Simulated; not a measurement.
# Na4Er2Se5, PBE: a self-consistent calculation at fixed positions

Program: an electronic-structure code (development build), plane waves with its own PAW datasets. The cell is a crystal's, with a point defect. It was generated, and needn't be a real material.

## Input

Lengths are in Å, energies in eV and positions fractional. Keys for the starting density, mixing and convergence are left out.

```yaml
crystal:
  lattice:
    - [6.967682, -0.091552, -0.088624]
    - [3.56323, -6.214885, -0.051119]
    - [2.442214, -0.038722, -7.114193]
  atoms:
    - { symbol: Na, position: [0.993964, 0.003923, 0.014993] }
    - { symbol: Na, position: [0.155272, 0.690888, 0.501269] }
    - { symbol: Na, position: [0.838594, 0.331877, 0.502813] }
    - { symbol: Er, position: [0.669018, 0.661552, 0.994911] }
    - { symbol: Er, position: [0.335322, 0.331895, 0.000314] }
    - { symbol: Na, position: [0.499515, 0.001114, 0.496355] }
    - { symbol: Se, position: [0.923398, 0.641235, 0.226794] }
    - { symbol: Se, position: [0.430249, 0.651075, 0.779768] }
    - { symbol: Se, position: [0.079304, 0.360511, 0.765314] }
    - { symbol: Se, position: [0.565497, 0.362941, 0.21623] }
    - { symbol: Se, position: [0.721312, 0.003498, 0.783834] }
kpoints:
  mp_grid: { grid: [3, 3, 3], shift: [0.5, 0.0, 0.0] }
magnetization:
  spin_polarized: false
scf:
  occupations: { method: fermi_dirac }
  lower_state_search: "off"
hamiltonian:
  pseudopotentials: { kind: paw }
  xc: pbe
basis:
  ecutwfc: 420
```

## Result

- Free energy: -57476.5169 eV per cell, -5225.1379 eV per atom (its zero depends on the PAW datasets)
- Energy extrapolated to zero smearing: -57475.9212 eV per cell
- Valence electrons: 160
- k-points at the start of the run: 14
- Spin: not polarised

Electrons near each atom are the smooth valence density's integral over a sphere (radii in Å: Na 1.40, Er 1.40, Se 1.40). The spheres may overlap, only waves up to 11 Å⁻¹ are summed, and the values aren't ionic charges.

| Atom | Electrons |
|---|---|
| Na 1 | 8.27 |
| Na 2 | 8.22 |
| Na 3 | 8.23 |
| Er 4 | 20.04 |
| Er 5 | 20.03 |
| Na 6 | 8.21 |
| Se 7 | 15.07 |
| Se 8 | 15.06 |
| Se 9 | 15.05 |
| Se 10 | 15.09 |
| Se 11 | 15.08 |

Long-wave Fourier components of the smooth valence density, as its integral over the cell times exp(-iG·r), in electrons:

| h k l | d, Å | Re | Im |
|---|---|---|---|
| 0 0 1 | 7.082 | 36.0 | 14.8 |
| 0 1 0 | 6.168 | -32.7 | 0.41 |
| 1 1 0 | 5.850 | -13.8 | 13.6 |
| 1 0 0 | 5.735 | -13.7 | 14.5 |
| 1 1 1 | 5.374 | 1.22 | 0.17 |
| 1 0 1 | 5.279 | -3.45 | 0.56 |
| 0 1 1 | 4.655 | -14.5 | 12.3 |
| 0 1 -1 | 4.647 | -13.9 | -13.6 |
| 1 1 -1 | 3.963 | -17.9 | 6.47 |
| 1 0 -1 | 3.929 | -22.0 | 6.21 |
| 0 0 2 | 3.541 | 3.39 | 2.90 |
| 1 1 2 | 3.538 | -2.21 | -13.4 |
| 1 2 0 | 3.522 | 18.9 | 14.8 |
| 1 0 2 | 3.508 | -5.81 | -13.3 |

This state isn't known to be the ground state.
